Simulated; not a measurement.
# IrS2, PBE: a self-consistent calculation at fixed positions

Program: an electronic-structure code (development build), plane waves with its own PAW datasets. The system is an isolated atom, molecule or cluster in a periodic box.

## Input

Lengths are in Å, energies in eV and positions fractional. Keys for the starting density, mixing and convergence are left out.

```yaml
crystal:
  lattice:
    - [13.730827, 0.0, 0.0]
    - [0.0, 13.730827, 0.0]
    - [0.0, 0.0, 13.730827]
  atoms:
    - { symbol: Ir, position: [0.5, 0.5, 0.5] }
    - { symbol: S, position: [0.5, 0.5, 0.64698954] }
    - { symbol: S, position: [0.5, 0.5, 0.35301046] }
kpoints:
  mp_grid: { grid: [1, 1, 1], shift: [0.0, 0.0, 0.0] }
magnetization:
  spin_polarized: false
scf:
  occupations: { method: gaussian, width: 0.0164 }
  lower_state_search: "off"
hamiltonian:
  pseudopotentials: { kind: paw }
  xc: pbe
basis:
  ecutwfc: 420
```

## Result

- Free energy: -13734.9822 eV per cell, -4578.3274 eV per atom (its zero depends on the PAW datasets)
- Energy extrapolated to zero smearing: -13734.9762 eV per cell
- Valence electrons: 29
- k-points at the start of the run: 1
- Spin: not polarised

Electrons near each atom are the smooth valence density's integral over a sphere (radii in Å: Ir 1.40, S 1.32). The spheres may overlap, only waves up to 11 Å⁻¹ are summed, and the values aren't ionic charges.

| Atom | Electrons |
|---|---|
| Ir 1 | 16.25 |
| S 2 | 5.51 |
| S 3 | 5.51 |

Long-wave Fourier components of the smooth valence density, as its integral over the cell times exp(-iG·r), in electrons:

| h k l | d, Å | Re | Im |
|---|---|---|---|
| 0 0 1 | 13.731 | -23.4 | 0.00 |
| 0 1 0 | 13.731 | -28.0 | 0.00 |
| 1 0 0 | 13.731 | -28.0 | 0.00 |
| 0 1 1 | 9.709 | 22.7 | 0.00 |
| 0 1 -1 | 9.709 | 22.7 | 0.00 |
| 1 0 1 | 9.709 | 22.7 | 0.00 |
| 1 0 -1 | 9.709 | 22.7 | 0.00 |
| 1 1 0 | 9.709 | 27.1 | 0.00 |
| 1 -1 0 | 9.709 | 27.1 | 0.00 |
| 1 1 1 | 7.928 | -21.9 | 0.00 |
| 1 1 -1 | 7.928 | -21.9 | 0.00 |
| 1 -1 1 | 7.928 | -21.9 | 0.00 |
| 1 -1 -1 | 7.928 | -21.9 | 0.00 |
| 0 0 2 | 6.865 | 12.4 | 0.00 |

This state isn't known to be the ground state.
